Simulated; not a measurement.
# Sc2Sb, a composed functional: a self-consistent calculation at fixed positions

Program: an electronic-structure code (development build), plane waves with its own PAW datasets. The cell is a crystal's, with a point defect. It was generated, and needn't be a real material.

## Input

Lengths are in Å, energies in eV and positions fractional. Keys for the starting density, mixing and convergence are left out.

```yaml
crystal:
  lattice:
    - [-2.940509, 5.664997, 2.907197]
    - [2.880775, -0.003798, 2.85506]
    - [2.874095, 2.79785, 0.002882]
  atoms:
    - { symbol: Sc, position: [0.281412, 0.769412, 0.524812] }
    - { symbol: Sc, position: [0.74319, 0.214836, 0.529232] }
    - { symbol: Sb, position: [0.001588, 0.042399, 0.938518] }
kpoints:
  mp_grid: { grid: [3, 5, 6], shift: [0.0, 0.5, 0.0] }
magnetization:
  spin_polarized: false
scf:
  occupations: { method: fermi_dirac }
  lower_state_search: "off"
hamiltonian:
  pseudopotentials: { kind: paw }
  xc: { exchange: r2scan, correlation: pbesol }
basis:
  ecutwfc: 500
```

## Result

- Free energy: -10797.3338 eV per cell, -3599.1113 eV per atom (its zero depends on the PAW datasets)
- Energy extrapolated to zero smearing: -10797.2829 eV per cell
- Valence electrons: 37
- k-points at the start of the run: 46
- Spin: not polarised

Electrons near each atom are the smooth valence density's integral over a sphere (radii in Å: Sc 1.40, Sb 1.40). The spheres may overlap, only waves up to 11 Å⁻¹ are summed, and the values aren't ionic charges.

| Atom | Electrons |
|---|---|
| Sc 1 | 9.25 |
| Sc 2 | 9.33 |
| Sb 3 | 13.39 |

Long-wave Fourier components of the smooth valence density, as the integral over the cell of the density times exp(-iG·r), in electrons:

| h k l | d, Å | Re | Im |
|---|---|---|---|
| 1 0 0 | 6.668 | 11.0 | 0.05 |
| 0 1 1 | 3.460 | 7.73 | 1.51 |
| 0 1 0 | 3.441 | 11.9 | -2.55 |
| 1 0 1 | 3.391 | 10.5 | 3.29 |
| 2 0 0 | 3.334 | -3.11 | 1.85 |
| 1 -1 0 | 3.294 | -3.89 | 4.16 |
| 1 1 1 | 3.288 | -3.00 | 3.59 |
| 0 0 1 | 3.283 | -4.19 | 5.94 |
| 1 -1 -1 | 2.892 | 20.6 | -0.60 |
| 1 1 0 | 2.866 | 19.8 | -2.66 |
| 2 0 1 | 2.816 | 18.8 | -0.66 |
| 1 0 -1 | 2.639 | 8.59 | -2.96 |
| 2 -1 0 | 2.627 | 8.18 | 1.82 |
| 2 1 1 | 2.614 | 11.7 | -0.31 |

This state isn't known to be the ground state.
